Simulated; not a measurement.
# H2Sc, PBE: a self-consistent calculation at fixed positions

Program: an electronic-structure code (development build), plane waves with its own PAW datasets. The cell is a known structure type with other elements put in, then strained and with its atoms displaced. It was generated, and needn't be a real material.

## Input

Lengths are in Å, energies in eV and positions fractional. Keys for the starting density, mixing and convergence are left out.

```yaml
crystal:
  lattice:
    - [0.102586, 2.599851, 2.563636]
    - [2.681771, 0.036618, 2.629604]
    - [2.711935, 2.695983, 0.006454]
  atoms:
    - { symbol: H, position: [0.240141, 0.244455, 0.235247] }
    - { symbol: H, position: [0.741392, 0.744041, 0.754704] }
    - { symbol: Sc, position: [0.022309, 0.021066, 0.97925] }
kpoints:
  mp_grid: { grid: [6, 6, 6], shift: [0.0, 0.0, 0.0] }
magnetization:
  spin_polarized: false
scf:
  occupations: { method: fermi_dirac }
  lower_state_search: "off"
hamiltonian:
  pseudopotentials: { kind: paw }
  xc: pbe
basis:
  ecutwfc: 420
```

## Result

- Free energy: -2168.9941 eV per cell, -722.9980 eV per atom (its zero depends on the PAW datasets)
- Energy extrapolated to zero smearing: -2168.9764 eV per cell
- Valence electrons: 13
- k-points at the start of the run: 112
- Spin: not polarised

Electrons near each atom are the smooth valence density's integral over a sphere (radii in Å: H 0.66, Sc 1.40). The spheres may overlap, only waves up to 11 Å⁻¹ are summed, and the values aren't ionic charges.

| Atom | Electrons |
|---|---|
| H 1 | 0.64 |
| H 2 | 0.64 |
| Sc 3 | 9.32 |

Long-wave Fourier components of the smooth valence density, as its integral over the cell times exp(-iG·r), in electrons:

| h k l | d, Å | Re | Im |
|---|---|---|---|
| 1 1 1 | 3.082 | 6.21 | -0.92 |
| 0 0 1 | 3.072 | 6.40 | 0.83 |
| 0 1 0 | 3.028 | 6.21 | -0.83 |
| 1 0 0 | 2.927 | 6.01 | -0.85 |
| 0 1 1 | 2.642 | 4.31 | -0.11 |
| 1 0 1 | 2.627 | 4.29 | -0.18 |
| 1 1 0 | 2.592 | 4.04 | -1.64 |
| 1 1 2 | 1.912 | 4.71 | 0.09 |
| 1 2 1 | 1.877 | 4.43 | -0.87 |
| 0 1 -1 | 1.867 | 4.42 | -0.96 |
| 1 0 -1 | 1.825 | 4.23 | -0.93 |
| 2 1 1 | 1.823 | 4.19 | -0.84 |
| 1 -1 0 | 1.817 | 4.32 | -0.01 |
| 1 2 2 | 1.622 | 2.93 | -0.38 |

This state isn't known to be the ground state.
